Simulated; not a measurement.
# Cu4Ag4S4, PBE: a self-consistent calculation at fixed positions

Program: an electronic-structure code (development build), plane waves with its own PAW datasets. The cell is strained, with displaced atoms. It was generated, and needn't be a real material.

## Input

Lengths are in Å, energies in eV and positions fractional. Keys for the starting density, mixing and convergence are left out.

```yaml
crystal:
  lattice:
    - [4.154839, 0.016859, -0.071632]
    - [0.027484, 6.536768, 0.013992]
    - [-0.140229, 0.016803, 7.838508]
  atoms:
    - { symbol: Cu, position: [0.96083, 0.56381, 0.705216] }
    - { symbol: Cu, position: [0.007828, 0.443914, 0.235719] }
    - { symbol: Cu, position: [0.450391, 0.054625, 0.738753] }
    - { symbol: Cu, position: [0.543433, 0.93626, 0.267628] }
    - { symbol: Ag, position: [0.015253, 0.925309, 0.523938] }
    - { symbol: Ag, position: [0.945518, 0.088685, 0.008454] }
    - { symbol: Ag, position: [0.528607, 0.434379, 0.963858] }
    - { symbol: Ag, position: [0.516351, 0.575089, 0.449451] }
    - { symbol: S, position: [0.977076, 0.20167, 0.678156] }
    - { symbol: S, position: [0.946787, 0.790298, 0.173129] }
    - { symbol: S, position: [0.451182, 0.706737, 0.749417] }
    - { symbol: S, position: [0.516616, 0.253678, 0.276434] }
kpoints:
  mp_grid: { grid: [4, 3, 3], shift: [0.5, 0.0, 0.5] }
magnetization:
  spin_polarized: false
scf:
  occupations: { method: fermi_dirac }
  lower_state_search: "off"
hamiltonian:
  pseudopotentials: { kind: paw }
  xc: pbe
basis:
  ecutwfc: 420
```

## Result

- Free energy: -60470.7285 eV per cell, -5039.2274 eV per atom (its zero depends on the PAW datasets)
- Energy extrapolated to zero smearing: -60470.7233 eV per cell
- Valence electrons: 176
- k-points at the start of the run: 18
- Spin: not polarised

Electrons near each atom are the smooth valence density's integral over a sphere (radii in Å: Cu 1.40, Ag 1.40, S 1.32). The spheres may overlap, only waves up to 11 Å⁻¹ are summed, and the values aren't ionic charges.

| Atom | Electrons |
|---|---|
| Cu 1 | 18.66 |
| Cu 2 | 18.51 |
| Cu 3 | 18.72 |
| Cu 4 | 19.00 |
| Ag 5 | 18.21 |
| Ag 6 | 18.03 |
| Ag 7 | 17.97 |
| Ag 8 | 18.06 |
| S 9 | 5.56 |
| S 10 | 5.50 |
| S 11 | 5.48 |
| S 12 | 5.48 |

Long-wave Fourier components of the smooth valence density, as the integral over the cell of the density times exp(-iG·r), in electrons:

| h k l | d, Å | Re | Im |
|---|---|---|---|
| 0 0 1 | 7.835 | -6.83 | -0.26 |
| 0 1 0 | 6.537 | 0.22 | 1.24 |
| 0 1 1 | 5.030 | -0.03 | -24.2 |
| 0 1 -1 | 5.008 | -2.56 | -30.1 |
| 1 0 0 | 4.153 | 0.23 | 11.6 |
| 0 0 2 | 3.917 | -18.7 | -5.67 |
| 1 0 -1 | 3.724 | -7.26 | 4.17 |
| 1 0 1 | 3.617 | 6.53 | 8.23 |
| 1 1 0 | 3.519 | -5.72 | -5.13 |
| 1 -1 0 | 3.492 | -4.08 | -1.85 |
| 0 1 2 | 3.367 | 1.20 | -9.42 |
| 0 1 -2 | 3.353 | -1.16 | 5.96 |
| 0 2 0 | 3.268 | 64.2 | -3.69 |
| 1 1 -1 | 3.243 | 10.1 | 0.37 |

This state isn't known to be the ground state.
